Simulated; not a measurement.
# C3SNH5, r2SCAN: a self-consistent calculation at fixed positions

Program: an electronic-structure code (development build), plane waves with its own PAW datasets. The system is an isolated atom, molecule or cluster in a periodic box.

## Input

Lengths are in Å, energies in eV and positions fractional. Keys for the starting density, mixing and convergence are left out.

```yaml
crystal:
  lattice:
    - [11.962866, 0.0, 0.0]
    - [0.0, 13.388695, 0.0]
    - [0.0, 0.0, 10.11545]
  atoms:
    - { symbol: C, position: [0.532520645, 0.552871424, 0.480272323] }
    - { symbol: C, position: [0.582018736, 0.647117071, 0.44461373] }
    - { symbol: C, position: [0.483824292, 0.462558207, 0.50723528] }
    - { symbol: S, position: [0.5583251, 0.383659604, 0.603135598] }
    - { symbol: "N", position: [0.375297736, 0.446492515, 0.464768839] }
    - { symbol: H, position: [0.52661988, 0.700160321, 0.398566808] }
    - { symbol: H, position: [0.664423037, 0.657239319, 0.472561751] }
    - { symbol: H, position: [0.534436447, 0.299839679, 0.538953507] }
    - { symbol: H, position: [0.380657913, 0.396272518, 0.396864402] }
    - { symbol: H, position: [0.335576963, 0.4129596, 0.5409261] }
kpoints:
  mp_grid: { grid: [1, 1, 1], shift: [0.0, 0.0, 0.0] }
magnetization:
  spin_polarized: false
scf:
  occupations: { method: fermi_dirac }
  lower_state_search: "off"
hamiltonian:
  pseudopotentials: { kind: paw }
  xc: r2scan
basis:
  ecutwfc: 500
```

## Result

- Free energy: -2120.3552 eV per cell, -212.0355 eV per atom (its zero depends on the PAW datasets)
- Energy extrapolated to zero smearing: -2120.2458 eV per cell
- Valence electrons: 28
- k-points at the start of the run: 1
- Spin: not polarised

Electrons near each atom are the smooth valence density's integral over a sphere (radii in Å: C 1.06, S 1.32, N 1.02, H 0.66). The spheres may overlap, only waves up to 11 Å⁻¹ are summed, and the values aren't ionic charges.

| Atom | Electrons |
|---|---|
| C 1 | 4.18 |
| C 2 | 4.44 |
| C 3 | 4.87 |
| S 4 | 5.83 |
| N 5 | 5.63 |
| H 6 | 0.86 |
| H 7 | 0.92 |
| H 8 | 0.79 |
| H 9 | 1.07 |
| H 10 | 0.98 |

Long-wave Fourier components of the smooth valence density, as its integral over the cell times exp(-iG·r), in electrons:

| h k l | d, Å | Re | Im |
|---|---|---|---|
| 0 1 0 | 13.389 | -21.5 | -2.11 |
| 1 0 0 | 11.963 | -23.3 | 0.68 |
| 0 0 1 | 10.115 | -24.6 | -0.12 |
| 1 1 0 | 8.921 | 14.9 | 2.57 |
| 1 -1 0 | 8.921 | 20.9 | -0.83 |
| 0 1 1 | 8.071 | 22.8 | 1.52 |
| 0 1 -1 | 8.071 | 15.4 | 1.32 |
| 1 0 1 | 7.724 | 19.3 | -0.42 |
| 1 0 -1 | 7.724 | 21.5 | 0.04 |
| 0 2 0 | 6.694 | 8.15 | 4.56 |
| 1 1 1 | 6.691 | -15.1 | -0.20 |
| 1 1 -1 | 6.691 | -10.7 | -4.24 |
| 1 -1 1 | 6.691 | -14.3 | -1.64 |
| 1 -1 -1 | 6.691 | -23.1 | 1.64 |

This state isn't known to be the ground state.
